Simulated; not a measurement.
# Mg2Sb2Ba, r2SCAN: a self-consistent calculation at fixed positions

Program: an electronic-structure code (development build), plane waves with its own PAW datasets. The cell is strained, with displaced atoms. It was generated, and needn't be a real material.

## Input

Lengths are in Å, energies in eV and positions fractional. Keys for the starting density, mixing and convergence are left out.

```yaml
crystal:
  lattice:
    - [2.340146, 4.097506, 0.017137]
    - [-2.369206, 4.114284, 0.069169]
    - [-0.088356, 0.084615, 8.094463]
  atoms:
    - { symbol: Mg, position: [0.333136, 0.348443, 0.616506] }
    - { symbol: Mg, position: [0.647979, 0.683604, 0.368855] }
    - { symbol: Sb, position: [0.342855, 0.336341, 0.265023] }
    - { symbol: Sb, position: [0.663377, 0.668444, 0.75435] }
    - { symbol: Ba, position: [0.016048, 0.007811, 0.011371] }
kpoints:
  mp_grid: { grid: [5, 5, 3], shift: [0.5, 0.5, 0.0] }
magnetization:
  spin_polarized: false
scf:
  occupations: { method: fermi_dirac, width: 0.1042 }
  lower_state_search: "off"
hamiltonian:
  pseudopotentials: { kind: paw }
  xc: r2scan
basis:
  ecutwfc: 500
```

## Result

- Free energy: -22820.1136 eV per cell, -4564.0227 eV per atom (its zero depends on the PAW datasets)
- Energy extrapolated to zero smearing: -22820.1135 eV per cell
- Valence electrons: 60
- k-points at the start of the run: 38
- Spin: not polarised

Electrons near each atom are the smooth valence density's integral over a sphere (radii in Å: Mg 1.40, Sb 1.40, Ba 1.40). The spheres may overlap, only waves up to 11 Å⁻¹ are summed, and the values aren't ionic charges.

| Atom | Electrons |
|---|---|
| Mg 1 | 8.82 |
| Mg 2 | 8.85 |
| Sb 3 | 13.33 |
| Sb 4 | 13.25 |
| Ba 5 | 7.38 |

Long-wave Fourier components of the smooth valence density, as its integral over the cell times exp(-iG·r), in electrons:

| h k l | d, Å | Re | Im |
|---|---|---|---|
| 0 0 1 | 8.092 | -5.86 | -1.09 |
| 1 1 0 | 4.105 | -12.2 | -0.13 |
| 0 1 0 | 4.096 | -13.8 | 0.68 |
| 1 0 0 | 4.073 | -15.3 | -0.82 |
| 0 0 2 | 4.046 | -16.6 | 1.95 |
| 0 1 1 | 3.699 | 1.70 | -0.01 |
| 1 1 1 | 3.692 | 18.8 | -2.85 |
| 1 0 -1 | 3.650 | 19.5 | 0.55 |
| 1 1 -1 | 3.631 | 0.95 | -2.10 |
| 1 0 1 | 3.625 | 2.29 | 2.16 |
| 0 1 -1 | 3.612 | 18.8 | 1.50 |
| 0 1 2 | 2.922 | 0.63 | -1.84 |
| 1 1 2 | 2.912 | 22.3 | -1.43 |
| 1 0 -2 | 2.883 | 22.8 | 0.66 |

This state isn't known to be the ground state.
